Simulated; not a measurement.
# Cs2InWF6, r2SCAN: a self-consistent calculation at fixed positions

Program: an electronic-structure code (development build), plane waves with its own PAW datasets. The cell is a known structure type with other elements put in, at an estimated volume. It was generated, and needn't be a real material.

## Input

Lengths are in Å, energies in eV and positions fractional. Keys for the starting density, mixing and convergence are left out.

```yaml
crystal:
  lattice:
    - [0.0, 4.382583, 4.382583]
    - [4.382583, 0.0, 4.382583]
    - [4.382583, 4.382583, 0.0]
  atoms:
    - { symbol: Cs, position: [0.25, 0.25, 0.25] }
    - { symbol: Cs, position: [0.75, 0.75, 0.75] }
    - { symbol: In, position: [0.0, 0.0, 0.0] }
    - { symbol: W, position: [0.5, 0.5, 0.5] }
    - { symbol: F, position: [0.771, 0.229, 0.229] }
    - { symbol: F, position: [0.229, 0.771, 0.229] }
    - { symbol: F, position: [0.229, 0.771, 0.771] }
    - { symbol: F, position: [0.771, 0.229, 0.771] }
    - { symbol: F, position: [0.229, 0.229, 0.771] }
    - { symbol: F, position: [0.771, 0.771, 0.229] }
kpoints:
  mp_grid: { grid: [4, 4, 4], shift: [0.0, 0.0, 0.0] }
magnetization:
  spin_polarized: false
scf:
  occupations: { method: fermi_dirac }
  lower_state_search: "off"
hamiltonian:
  pseudopotentials: { kind: paw }
  xc: r2scan
basis:
  ecutwfc: 500
```

## Result

- Free energy: -32240.8251 eV per cell, -3224.0825 eV per atom (its zero depends on the PAW datasets)
- Energy extrapolated to zero smearing: -32240.6592 eV per cell
- Valence electrons: 87
- k-points at the start of the run: 8
- Spin: not polarised

Electrons near each atom are the smooth valence density's integral over a sphere (radii in Å: Cs 1.40, In 1.40, W 1.40, F 0.96). The spheres may overlap, only waves up to 11 Å⁻¹ are summed, and the values aren't ionic charges.

| Atom | Electrons |
|---|---|
| Cs 1 | 6.72 |
| Cs 2 | 6.72 |
| In 3 | 12.08 |
| W 4 | 12.13 |
| F 5 | 6.77 |
| F 6 | 6.77 |
| F 7 | 6.77 |
| F 8 | 6.77 |
| F 9 | 6.77 |
| F 10 | 6.77 |

Long-wave Fourier components of the smooth valence density, as its integral over the cell times exp(-iG·r), in electrons:

| h k l | d, Å | Re | Im |
|---|---|---|---|
| 0 0 1 | 5.061 | 4.39 | 0.00 |
| 0 1 0 | 5.061 | 4.39 | 0.00 |
| 1 0 0 | 5.061 | 4.39 | 0.00 |
| 1 1 1 | 5.061 | 4.39 | 0.00 |
| 0 1 1 | 4.383 | 22.4 | 0.00 |
| 1 0 1 | 4.383 | 22.4 | 0.00 |
| 1 1 0 | 4.383 | 22.4 | 0.00 |
| 0 1 -1 | 3.099 | 11.3 | 0.00 |
| 1 0 -1 | 3.099 | 11.3 | 0.00 |
| 1 1 2 | 3.099 | 11.3 | 0.00 |
| 1 2 1 | 3.099 | 11.3 | 0.00 |
| 1 -1 0 | 3.099 | 11.3 | 0.00 |
| 2 1 1 | 3.099 | 11.3 | 0.00 |
| 0 1 2 | 2.643 | -0.90 | 0.00 |

This state isn't known to be the ground state.
